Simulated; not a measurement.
# Be2Te2, r2SCAN0: a self-consistent calculation at fixed positions

Program: an electronic-structure code (development build), plane waves with its own PAW datasets. The cell is strained, with displaced atoms. It was generated, and needn't be a real material.

## Input

Lengths are in Å, energies in eV and positions fractional. Keys for the starting density, mixing and convergence are left out.

```yaml
crystal:
  lattice:
    - [-2.7372, 5.52111, 2.8373]
    - [2.766303, 0.061089, 2.744225]
    - [2.759521, 2.73778, 0.067871]
  atoms:
    - { symbol: Be, position: [0.013372, 0.025248, 0.082396] }
    - { symbol: Be, position: [0.5117, 0.601523, 0.942353] }
    - { symbol: Te, position: [0.125694, 0.34533, 0.213406] }
    - { symbol: Te, position: [0.616267, 0.894659, 0.256533] }
kpoints:
  mp_grid: { grid: [2, 3, 4], shift: [0, 0, 0] }
magnetization:
  spin_polarized: false
scf:
  occupations: { method: fermi_dirac }
hamiltonian:
  pseudopotentials: { kind: paw }
  xc: r2scan0
basis:
  ecutwfc: 500
```

## Result

The hybrid ran on the mesh above. Its free energy and density were then corrected to a 3×6×6 mesh, by adding the change that an r2SCAN run showed between the two meshes.

- Free energy: -14175.4233 eV per cell, -3543.8558 eV per atom (its zero depends on the PAW datasets)
- Valence electrons: 36
- k-points at the start of the run: 14
- Spin: not polarised

Electrons near each atom are the smooth valence density's integral over a sphere (radii in Å: Be 1.31, Te 1.40). The spheres may overlap, only waves up to 11 Å⁻¹ are summed, and the values aren't ionic charges.

| Atom | Electrons |
|---|---|
| Be 1 | 2.60 |
| Be 2 | 2.16 |
| Te 3 | 14.55 |
| Te 4 | 14.41 |

Long-wave Fourier components of the smooth valence density, as its integral over the cell times exp(-iG·r), in electrons:

| h k l | d, Å | Re | Im |
|---|---|---|---|
| 1 0 0 | 6.395 | -0.55 | -0.63 |
| 0 1 1 | 3.341 | -3.82 | -4.97 |
| 0 1 0 | 3.266 | 2.36 | -1.91 |
| 1 0 1 | 3.260 | 1.61 | -1.89 |
| 1 1 1 | 3.220 | -1.87 | 18.5 |
| 2 0 0 | 3.198 | 2.29 | -20.1 |
| 1 -1 0 | 3.125 | 1.26 | 19.6 |
| 0 0 1 | 3.115 | 2.91 | -19.3 |
| 1 -1 -1 | 2.756 | -15.7 | 2.00 |
| 2 0 1 | 2.732 | -16.4 | -2.68 |
| 1 1 0 | 2.732 | -16.5 | -1.39 |
| 2 1 1 | 2.564 | -3.28 | 1.99 |
| 2 -1 0 | 2.501 | 2.45 | -2.46 |
| 1 0 -1 | 2.493 | 1.74 | -1.63 |

This state isn't known to be the ground state.
